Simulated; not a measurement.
# Zr2S, r2SCAN: a self-consistent calculation at fixed positions

Program: an electronic-structure code (development build), plane waves with its own PAW datasets. The cell is a known structure type with other elements put in, then strained and with its atoms displaced. It was generated, and needn't be a real material.

## Input

Lengths are in Å, energies in eV and positions fractional. Keys for the starting density, mixing and convergence are left out.

```yaml
crystal:
  lattice:
    - [1.692933, 2.947337, 0.036351]
    - [-1.734857, 2.971541, -0.014465]
    - [-1.632283, 1.02061, 5.844263]
  atoms:
    - { symbol: Zr, position: [0.242228, 0.507851, 0.802641] }
    - { symbol: Zr, position: [0.755566, 0.557499, 0.196893] }
    - { symbol: S, position: [0.022969, 0.016318, 0.991265] }
kpoints:
  mp_grid: { grid: [6, 6, 3], shift: [0.5, 0.0, 0.0] }
magnetization:
  spin_polarized: false
scf:
  occupations: { method: cold, width: 0.0362 }
  lower_state_search: "off"
hamiltonian:
  pseudopotentials: { kind: paw }
  xc: r2scan
basis:
  ecutwfc: 500
```

## Result

- Free energy: -9296.4200 eV per cell, -3098.8067 eV per atom (its zero depends on the PAW datasets)
- Energy extrapolated to zero smearing: -9296.4201 eV per cell
- Valence electrons: 30
- k-points at the start of the run: 54
- Spin: not polarised

Electrons near each atom are the smooth valence density's integral over a sphere (radii in Å: Zr 1.40, S 1.32). The spheres may overlap, only waves up to 11 Å⁻¹ are summed, and the values aren't ionic charges.

| Atom | Electrons |
|---|---|
| Zr 1 | 10.69 |
| Zr 2 | 10.52 |
| S 3 | 6.63 |

Long-wave Fourier components of the smooth valence density, as its integral over the cell times exp(-iG·r), in electrons:

| h k l | d, Å | Re | Im |
|---|---|---|---|
| 0 0 1 | 5.864 | 11.2 | 0.28 |
| 0 0 2 | 2.932 | -6.37 | 0.27 |
| 0 1 1 | 2.931 | 0.46 | 0.30 |
| 1 0 0 | 2.921 | 2.95 | -0.41 |
| 1 1 0 | 2.914 | 0.15 | -0.13 |
| 0 1 0 | 2.845 | -8.31 | 2.00 |
| 1 1 1 | 2.811 | -8.29 | 1.67 |
| 1 0 -1 | 2.770 | -7.65 | -0.54 |
| 1 0 1 | 2.482 | 10.7 | -0.10 |
| 1 1 -1 | 2.446 | 9.21 | -2.04 |
| 0 1 2 | 2.444 | 9.34 | -1.54 |
| 0 1 -1 | 2.301 | -2.54 | 0.61 |
| 1 1 2 | 2.273 | -2.35 | 0.55 |
| 1 0 -2 | 2.227 | -3.93 | -0.36 |

This state isn't known to be the ground state.
